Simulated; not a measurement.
# Pd4Te4, r2SCAN: a self-consistent calculation at fixed positions

Program: an electronic-structure code (development build), plane waves with its own PAW datasets. The cell is strained, with displaced atoms. It was generated, and needn't be a real material.

## Input

Lengths are in Å, energies in eV and positions fractional. Keys for the starting density, mixing and convergence are left out.

```yaml
crystal:
  lattice:
    - [6.294523, 3.57406, -0.117808]
    - [-2.159872, 3.680924, 0.10838]
    - [-0.15449, 0.081759, 5.56896]
  atoms:
    - { symbol: Pd, position: [0.002046, 0.994685, 0.004379] }
    - { symbol: Pd, position: [0.502873, 0.501072, 0.004067] }
    - { symbol: Pd, position: [0.995945, 0.990363, 0.500576] }
    - { symbol: Pd, position: [0.49386, 0.506158, 0.496673] }
    - { symbol: Te, position: [0.160596, 0.485899, 0.246504] }
    - { symbol: Te, position: [0.662872, 0.996411, 0.25101] }
    - { symbol: Te, position: [0.326348, 0.990544, 0.752476] }
    - { symbol: Te, position: [0.834811, 0.510265, 0.757081] }
kpoints:
  mp_grid: { grid: [3, 4, 3], shift: [0.0, 0.5, 0.5] }
magnetization:
  spin_polarized: false
scf:
  occupations: { method: fermi_dirac, width: 0.081 }
  lower_state_search: "off"
hamiltonian:
  pseudopotentials: { kind: paw }
  xc: r2scan
basis:
  ecutwfc: 500
```

## Result

- Free energy: -55924.9525 eV per cell, -6990.6191 eV per atom (its zero depends on the PAW datasets)
- Energy extrapolated to zero smearing: -55924.8962 eV per cell
- Valence electrons: 136
- k-points at the start of the run: 18
- Spin: not polarised

Electrons near each atom are the smooth valence density's integral over a sphere (radii in Å: Pd 1.40, Te 1.40). The spheres may overlap, only waves up to 11 Å⁻¹ are summed, and the values aren't ionic charges.

| Atom | Electrons |
|---|---|
| Pd 1 | 17.40 |
| Pd 2 | 17.36 |
| Pd 3 | 17.39 |
| Pd 4 | 17.35 |
| Te 5 | 14.09 |
| Te 6 | 14.09 |
| Te 7 | 14.08 |
| Te 8 | 14.09 |

Long-wave Fourier components of the smooth valence density, as its integral over the cell times exp(-iG·r), in electrons:

| h k l | d, Å | Re | Im |
|---|---|---|---|
| 1 0 0 | 7.235 | 0.84 | -0.39 |
| 0 0 1 | 5.561 | 0.99 | -1.11 |
| 1 0 -1 | 4.480 | -0.05 | -0.47 |
| 1 0 1 | 4.342 | 0.75 | 1.01 |
| 0 1 0 | 4.263 | 0.02 | 2.69 |
| 1 -1 0 | 3.694 | 32.5 | -0.15 |
| 1 1 0 | 3.652 | 30.2 | -0.03 |
| 2 0 0 | 3.617 | 31.9 | -0.16 |
| 0 1 1 | 3.471 | -2.55 | -0.48 |
| 0 1 -1 | 3.302 | 1.31 | -0.98 |
| 1 -1 -1 | 3.168 | -34.6 | -0.66 |
| 1 1 1 | 3.092 | 32.0 | -0.62 |
| 2 0 -1 | 3.078 | 32.9 | 0.52 |
| 1 1 -1 | 3.014 | -32.1 | -2.24 |

This state isn't known to be the ground state.
